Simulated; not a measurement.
# Be, PBE: a self-consistent calculation at fixed positions

Program: an electronic-structure code (development build), plane waves with its own PAW datasets. The cell is a known structure type with other elements put in, then strained and with its atoms displaced. It was generated, and needn't be a real material.

## Input

Lengths are in Å, energies in eV and positions fractional. Keys for the starting density, mixing and convergence are left out.

```yaml
crystal:
  lattice:
    - [-1.337559, 1.343162, 1.104912]
    - [1.345008, -1.352987, 1.125852]
    - [1.318639, 1.334067, -1.116822]
  atoms:
    - { symbol: Be, position: [0.033954, 0.971948, 0.032872] }
kpoints:
  mp_grid: { grid: [10, 10, 9], shift: [0.5, 0.0, 0.5] }
magnetization:
  spin_polarized: false
scf:
  occupations: { method: fermi_dirac }
  lower_state_search: "off"
hamiltonian:
  pseudopotentials: { kind: paw }
  xc: pbe
basis:
  ecutwfc: 420
```

## Result

- Free energy: -92.6218 eV per cell, -92.6218 eV per atom (its zero depends on the PAW datasets)
- Energy extrapolated to zero smearing: -92.6182 eV per cell
- Valence electrons: 2
- k-points at the start of the run: 450
- Spin: not polarised

Electrons near each atom are the smooth valence density's integral over a sphere (radii in Å: Be 1.31). The spheres may overlap, only waves up to 11 Å⁻¹ are summed, and the values aren't ionic charges.

| Atom | Electrons |
|---|---|
| Be 1 | 2.38 |

Long-wave Fourier components of the smooth valence density, as its integral over the cell times exp(-iG·r), in electrons:

| h k l | d, Å | Re | Im |
|---|---|---|---|
| 1 -1 0 | 1.902 | 0.03 | -0.01 |
| 0 1 -1 | 1.721 | -0.05 | -0.02 |
| 0 1 0 | 1.716 | -0.06 | -0.01 |
| 1 0 0 | 1.706 | -0.06 | 0.01 |
| 1 0 -1 | 1.705 | -0.06 | 0.00 |
| 1 -1 1 | 1.339 | -0.03 | 0.02 |
| 1 -1 -1 | 1.332 | -0.04 | 0.01 |
| 1 1 -1 | 1.115 | -0.03 | -0.01 |
| 1 -2 1 | 1.063 | -0.02 | 0.02 |
| 1 -2 0 | 1.061 | -0.02 | 0.01 |
| 2 -1 0 | 1.054 | -0.02 | 0.01 |
| 2 -1 -1 | 1.052 | -0.02 | 0.01 |
| 0 1 -2 | 1.052 | -0.02 | -0.01 |
| 0 1 1 | 1.048 | -0.02 | 0.00 |

This state isn't known to be the ground state.
